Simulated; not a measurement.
# Br4N4Hf4, a composed functional: a self-consistent calculation at fixed positions

Program: an electronic-structure code (development build), plane waves with its own PAW datasets. The cell is a slab in vacuum. It was generated, and needn't be a real material.

## Input

Lengths are in Å, energies in eV and positions fractional. Keys for the starting density, mixing and convergence are left out.

```yaml
crystal:
  lattice:
    - [4.15969, 0.0, 0.0]
    - [0.00056, 3.600933, 0.0]
    - [0.0, 0.0, 25.911745]
  atoms:
    - { symbol: Br, position: [0.262453, 0.239687, 0.28377] }
    - { symbol: Br, position: [0.247121, 0.232548, 0.620403] }
    - { symbol: Br, position: [0.752168, 0.758979, 0.056246] }
    - { symbol: Br, position: [0.740814, 0.752737, 0.395001] }
    - { symbol: "N", position: [0.245395, 0.263614, 0.155846] }
    - { symbol: "N", position: [0.243357, 0.250801, 0.492579] }
    - { symbol: "N", position: [0.744968, 0.741749, 0.183216] }
    - { symbol: "N", position: [0.748812, 0.747009, 0.520754] }
    - { symbol: Hf, position: [0.249341, 0.766261, 0.20058] }
    - { symbol: Hf, position: [0.248988, 0.755799, 0.543225] }
    - { symbol: Hf, position: [0.742377, 0.253917, 0.135237] }
    - { symbol: Hf, position: [0.729559, 0.256847, 0.473647] }
kpoints:
  mp_grid: { grid: [4, 5, 1], shift: [0.0, 0.0, 0.0] }
magnetization:
  spin_polarized: false
scf:
  occupations: { method: gaussian, width: 0.051 }
  lower_state_search: "off"
hamiltonian:
  pseudopotentials: { kind: paw }
  xc: { exchange: { pbe: 0.55, b88: 0.45 }, correlation: lyp }
basis:
  ecutwfc: 420
```

## Result

- Free energy: -75615.5460 eV per cell, -6301.2955 eV per atom (its zero depends on the PAW datasets)
- Energy extrapolated to zero smearing: -75615.5460 eV per cell
- Valence electrons: 152
- k-points at the start of the run: 11
- Spin: not polarised

Electrons near each atom are the smooth valence density's integral over a sphere (radii in Å: Br 1.40, N 1.02, Hf 1.40). The spheres may overlap, only waves up to 11 Å⁻¹ are summed, and the values aren't ionic charges.

| Atom | Electrons |
|---|---|
| Br 1 | 6.10 |
| Br 2 | 6.15 |
| Br 3 | 6.13 |
| Br 4 | 6.14 |
| N 5 | 5.08 |
| N 6 | 5.03 |
| N 7 | 5.06 |
| N 8 | 5.05 |
| Hf 9 | 24.21 |
| Hf 10 | 24.11 |
| Hf 11 | 24.17 |
| Hf 12 | 24.19 |

Long-wave Fourier components of the smooth valence density, as the integral over the cell of the density times exp(-iG·r), in electrons:

| h k l | d, Å | Re | Im |
|---|---|---|---|
| 0 0 1 | 25.912 | -36.0 | -58.2 |
| 0 0 2 | 12.956 | 27.2 | -55.3 |
| 0 0 3 | 8.637 | -83.1 | 7.34 |
| 0 0 4 | 6.478 | 13.0 | 20.2 |
| 0 0 5 | 5.182 | -6.97 | 23.2 |
| 0 0 6 | 4.319 | 31.0 | -4.99 |
| 1 0 0 | 4.160 | -3.73 | -0.17 |
| 1 0 1 | 4.107 | 9.15 | 12.6 |
| 1 0 -1 | 4.107 | -5.20 | 9.33 |
| 1 0 2 | 3.961 | -13.5 | 21.4 |
| 1 0 -2 | 3.961 | 9.92 | 22.3 |
| 1 0 3 | 3.748 | 57.7 | -3.45 |
| 1 0 -3 | 3.748 | -52.6 | -6.88 |
| 0 0 7 | 3.702 | -3.78 | -9.75 |

This state isn't known to be the ground state.
